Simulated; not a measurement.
# LaB6, r2SCAN: a self-consistent calculation at fixed positions

Program: an electronic-structure code (development build), plane waves with its own PAW datasets. The cell is a known structure type with other elements put in, then strained and with its atoms displaced. It was generated, and needn't be a real material.

## Input

Lengths are in Å, energies in eV and positions fractional. Keys for the starting density, mixing and convergence are left out.

```yaml
crystal:
  lattice:
    - [4.260173, 0.029837, -0.000875]
    - [0.029837, 4.329108, -0.009407]
    - [-0.000875, -0.009407, 4.302755]
  atoms:
    - { symbol: La, position: [0.020648, 0.00431, 0.984362] }
    - { symbol: B, position: [0.501945, 0.496866, 0.202503] }
    - { symbol: B, position: [0.524855, 0.501371, 0.78465] }
    - { symbol: B, position: [0.206914, 0.496948, 0.510131] }
    - { symbol: B, position: [0.788429, 0.489683, 0.510547] }
    - { symbol: B, position: [0.502687, 0.210877, 0.467346] }
    - { symbol: B, position: [0.508037, 0.790965, 0.501753] }
kpoints:
  mp_grid: { grid: [4, 4, 4], shift: [0.5, 0.0, 0.0] }
magnetization:
  spin_polarized: false
scf:
  occupations: { method: fermi_dirac }
  lower_state_search: "off"
hamiltonian:
  pseudopotentials: { kind: paw }
  xc: r2scan
basis:
  ecutwfc: 500
```

## Result

- Free energy: -7207.5632 eV per cell, -1029.6519 eV per atom (its zero depends on the PAW datasets)
- Energy extrapolated to zero smearing: -7207.5544 eV per cell
- Valence electrons: 29
- k-points at the start of the run: 32
- Spin: not polarised

Electrons near each atom are the smooth valence density's integral over a sphere (radii in Å: La 1.40, B 1.15). The spheres may overlap, only waves up to 11 Å⁻¹ are summed, and the values aren't ionic charges.

| Atom | Electrons |
|---|---|
| La 1 | 8.10 |
| B 2 | 3.39 |
| B 3 | 3.48 |
| B 4 | 3.34 |
| B 5 | 3.57 |
| B 6 | 3.44 |
| B 7 | 3.35 |

Long-wave Fourier components of the smooth valence density, as its integral over the cell times exp(-iG·r), in electrons:

| h k l | d, Å | Re | Im |
|---|---|---|---|
| 0 1 0 | 4.329 | -0.98 | -0.39 |
| 0 0 1 | 4.303 | -0.94 | 0.55 |
| 1 0 0 | 4.260 | -0.98 | -0.31 |
| 0 1 -1 | 3.058 | 5.79 | -0.10 |
| 1 1 0 | 3.058 | 5.45 | -0.91 |
| 0 1 1 | 3.045 | 5.11 | 0.08 |
| 1 0 -1 | 3.028 | 5.44 | -1.30 |
| 1 0 1 | 3.027 | 5.14 | 0.13 |
| 1 -1 0 | 3.015 | 5.30 | -0.66 |
| 1 1 -1 | 2.496 | 3.78 | -0.71 |
| 1 1 1 | 2.488 | 4.68 | -0.12 |
| 1 -1 1 | 2.473 | 4.11 | -0.04 |
| 1 -1 -1 | 2.466 | 4.22 | -0.62 |
| 0 2 0 | 2.164 | 3.40 | 0.06 |

This state isn't known to be the ground state.
